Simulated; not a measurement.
# In2Co3S2, PBE +U: a self-consistent calculation at fixed positions

Program: an electronic-structure code (development build), plane waves with its own PAW datasets. The cell is a slab in vacuum. It was generated, and needn't be a real material.

## Input

Lengths are in Å, energies in eV and positions fractional. Keys for the starting density, mixing and convergence are left out.

```yaml
crystal:
  lattice:
    - [5.503232, 0.0, 0.0]
    - [-2.642846, 5.003048, 0.0]
    - [0.0, 0.0, 13.111029]
  atoms:
    - { symbol: In, position: [0.910345, 0.990821, 0.029978], spin: 0.0 }
    - { symbol: Co, position: [0.465855, 0.577766, 0.057486], spin: 3.0 }
    - { symbol: Co, position: [0.735385, 0.659284, 0.208089], spin: 3.0 }
    - { symbol: Co, position: [0.921286, 0.553205, 0.039959], spin: 3.0 }
    - { symbol: S, position: [0.929139, 0.082399, 0.288114], spin: 0.0 }
    - { symbol: S, position: [0.546411, 0.279806, 0.136878], spin: 0.0 }
    - { symbol: In, position: [0.244165, 0.674438, 0.229617], spin: 0.0 }
kpoints:
  mp_grid: { grid: [4, 4, 1], shift: [0.5, 0.5, 0.0] }
magnetization:
  spin_polarized: true
  magnetic_field: 2.28
scf:
  occupations: { method: gaussian, width: 0.1158 }
hamiltonian:
  pseudopotentials: { kind: paw }
  xc: pbe
  hubbard:
    projectors: all-electron-ortho-atomic
    sites: [{ species: Co, l: d, u_eff: 1.99 }]
basis:
  ecutwfc: 420
```

## Result

- Free energy: -28371.3467 eV per cell, -4053.0495 eV per atom (its zero depends on the PAW datasets)
- Energy extrapolated to zero smearing: -28371.3343 eV per cell
- Valence electrons: 89
- k-points at the start of the run: 8
- Spin: collinear
- Total spin moment of the cell: about 5.6 μB

Electrons near each atom are the smooth valence density's integral over a sphere (radii in Å: In 1.40, Co 1.39, S 1.32). The spheres may overlap, only waves up to 11 Å⁻¹ are summed, and the values aren't ionic charges. The spin moments are the program's own, from other spheres that don't overlap.

| Atom | Electrons | Spin moment, μB |
|---|---|---|
| In 1 | 11.43 | -0.03 |
| Co 2 | 16.57 | 1.69 |
| Co 3 | 16.71 | 1.67 |
| Co 4 | 16.36 | 1.81 |
| S 5 | 5.08 | 0.00 |
| S 6 | 5.50 | 0.06 |
| In 7 | 11.27 | 0.00 |

Long-wave Fourier components of the smooth valence density, as its integral over the cell times exp(-iG·r), in electrons:

| h k l | d, Å | Re | Im |
|---|---|---|---|
| 0 0 1 | 13.111 | 52.3 | -50.9 |
| 0 0 2 | 6.556 | 6.42 | -35.7 |
| 0 1 0 | 5.003 | -26.8 | 27.7 |
| 1 0 0 | 4.866 | 6.01 | 17.3 |
| 1 -1 0 | 4.777 | 16.4 | 0.30 |
| 0 1 1 | 4.674 | -0.79 | 29.3 |
| 0 1 -1 | 4.674 | -39.4 | -1.37 |
| 1 0 1 | 4.562 | 12.2 | 12.4 |
| 1 0 -1 | 4.562 | -5.26 | 11.4 |
| 1 -1 1 | 4.489 | 10.1 | -10.6 |
| 1 -1 -1 | 4.489 | 11.3 | 7.23 |
| 0 0 3 | 4.370 | 10.8 | -8.04 |
| 0 1 2 | 3.977 | 7.55 | 12.1 |
| 0 1 -2 | 3.977 | -16.9 | -24.9 |

This state isn't known to be the ground state.
